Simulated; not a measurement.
# Cr2O6, PBE with spin-orbit coupling: a self-consistent calculation at fixed positions

Program: an electronic-structure code (development build), plane waves with its own PAW datasets. The cell is a known structure type with other elements put in, then strained and with its atoms displaced. It was generated, and needn't be a real material.

## Input

Lengths are in Å, energies in eV and positions fractional. Keys for the starting density, mixing and convergence are left out.

```yaml
crystal:
  lattice:
    - [4.525153, -0.022352, 0.118471]
    - [-2.161488, 1.372781, 4.174228]
    - [2.281934, -4.009326, 0.031675]
  atoms:
    - { symbol: Cr, position: [0.988884, 0.997558, 0.010136], spin: 3, spin_axis: [0.49464, -0.86907, 0.00687] }
    - { symbol: Cr, position: [0.507057, 0.49989, 0.496588], spin: -3, spin_axis: [0.49464, -0.86907, 0.00687] }
    - { symbol: O, position: [0.880732, 0.740675, 0.244294] }
    - { symbol: O, position: [0.236099, 0.741266, 0.617696] }
    - { symbol: O, position: [0.610725, 0.751331, 0.886658] }
    - { symbol: O, position: [0.104936, 0.239312, 0.760576] }
    - { symbol: O, position: [0.750178, 0.253305, 0.383565] }
    - { symbol: O, position: [0.375538, 0.245159, 0.122601] }
kpoints:
  mp_grid: { grid: [5, 4, 5], shift: [0.0, 0.5, 0.5] }
magnetization:
  noncollinear: true
  spin_orbit: true
scf:
  occupations: { method: fermi_dirac, width: 0.0319 }
hamiltonian:
  pseudopotentials: { kind: paw_fr }
  xc: pbe
basis:
  ecutwfc: 420
```

## Result

- Free energy: -10155.1404 eV per cell, -1269.3926 eV per atom (its zero depends on the PAW datasets)
- Energy extrapolated to zero smearing: -10155.1396 eV per cell
- Valence electrons: 64
- k-points at the start of the run: 100
- Spin: spinor wavefunctions, with every site's spin moment under 0.01 μB

Electrons near each atom are the smooth valence density's integral over a sphere (radii in Å: Cr 1.40, O 0.95). The spheres may overlap, only waves up to 11 Å⁻¹ are summed, and the values aren't ionic charges.

| Atom | Electrons |
|---|---|
| Cr 1 | 16.14 |
| Cr 2 | 15.93 |
| O 3 | 5.66 |
| O 4 | 5.68 |
| O 5 | 5.62 |
| O 6 | 5.61 |
| O 7 | 5.75 |
| O 8 | 5.61 |

Long-wave Fourier components of the smooth valence density, as its integral over the cell times exp(-iG·r), in electrons:

| h k l | d, Å | Re | Im |
|---|---|---|---|
| 0 1 0 | 4.220 | -0.14 | 0.17 |
| 1 0 0 | 3.799 | 0.65 | 1.22 |
| 0 0 1 | 3.797 | 0.46 | -1.07 |
| 1 -1 1 | 3.733 | -0.01 | 0.55 |
| 1 0 1 | 3.412 | 22.7 | 0.14 |
| 0 1 -1 | 3.402 | 23.3 | 0.20 |
| 1 -1 0 | 3.257 | 22.0 | -0.06 |
| 1 1 0 | 2.527 | 13.6 | -0.04 |
| 0 1 1 | 2.465 | 13.5 | 0.18 |
| 1 -2 1 | 2.426 | 12.7 | 0.05 |
| 1 -1 2 | 2.306 | 4.24 | -0.18 |
| 1 0 -1 | 2.285 | 4.98 | -0.05 |
| 2 -1 1 | 2.260 | 5.02 | -0.56 |
| 1 1 1 | 2.170 | -0.56 | 0.46 |

This state isn't known to be the ground state.
